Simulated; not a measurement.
# Sc3Ag3Sn3, PBE: a self-consistent calculation at fixed positions

Program: an electronic-structure code (development build), plane waves with its own PAW datasets. The cell is strained, with displaced atoms. It was generated, and needn't be a real material.

## Input

Lengths are in Å, energies in eV and positions fractional. Keys for the starting density, mixing and convergence are left out.

```yaml
crystal:
  lattice:
    - [3.489212, 6.059412, 0.015577]
    - [-3.50766, 6.070063, 0.017045]
    - [-0.000899, 0.011539, 4.284837]
  atoms:
    - { symbol: Sc, position: [0.584663, 0.401506, 0.542933] }
    - { symbol: Sc, position: [0.40573, 0.969042, 0.473414] }
    - { symbol: Sc, position: [0.975569, 0.597338, 0.529743] }
    - { symbol: Ag, position: [0.280769, 0.751002, 0.974851] }
    - { symbol: Ag, position: [0.739162, 0.010181, 0.011401] }
    - { symbol: Ag, position: [0.013681, 0.244031, 0.053752] }
    - { symbol: Sn, position: [0.674417, 0.690275, 0.990067] }
    - { symbol: Sn, position: [0.302757, 0.349849, 0.020771] }
    - { symbol: Sn, position: [0.031807, 0.962749, 0.510879] }
kpoints:
  mp_grid: { grid: [3, 3, 4], shift: [0.5, 0.5, 0.0] }
magnetization:
  spin_polarized: false
scf:
  occupations: { method: fermi_dirac }
  lower_state_search: "off"
hamiltonian:
  pseudopotentials: { kind: paw }
  xc: pbe
basis:
  ecutwfc: 420
```

## Result

- Free energy: -47254.0128 eV per cell, -5250.4459 eV per atom (its zero depends on the PAW datasets)
- Energy extrapolated to zero smearing: -47253.9745 eV per cell
- Valence electrons: 132
- k-points at the start of the run: 19
- Spin: not polarised

Electrons near each atom are the smooth valence density's integral over a sphere (radii in Å: Sc 1.40, Ag 1.40, Sn 1.40). The spheres may overlap, only waves up to 11 Å⁻¹ are summed, and the values aren't ionic charges.

| Atom | Electrons |
|---|---|
| Sc 1 | 9.40 |
| Sc 2 | 9.62 |
| Sc 3 | 9.60 |
| Ag 4 | 18.36 |
| Ag 5 | 18.24 |
| Ag 6 | 18.27 |
| Sn 7 | 12.68 |
| Sn 8 | 12.55 |
| Sn 9 | 12.59 |

Long-wave Fourier components of the smooth valence density, as the integral over the cell of the density times exp(-iG·r), in electrons:

| h k l | d, Å | Re | Im |
|---|---|---|---|
| 0 1 0 | 6.069 | 11.9 | 4.92 |
| 1 1 0 | 6.065 | 7.24 | -3.82 |
| 1 0 0 | 6.053 | 8.35 | -3.30 |
| 0 0 1 | 4.285 | 31.7 | -1.45 |
| 1 1 1 | 3.508 | -6.75 | 4.47 |
| 0 1 1 | 3.505 | -6.91 | -6.58 |
| 1 2 0 | 3.505 | 10.8 | 10.1 |
| 1 0 1 | 3.501 | -2.61 | -3.52 |
| 1 -1 0 | 3.498 | 3.90 | 15.8 |
| 2 1 0 | 3.496 | -5.99 | -16.8 |
| 0 1 -1 | 3.495 | 9.06 | 1.18 |
| 1 0 -1 | 3.493 | -1.38 | 3.55 |
| 1 1 -1 | 3.491 | 0.04 | -5.27 |
| 0 2 0 | 3.034 | -3.98 | 5.99 |

This state isn't known to be the ground state.
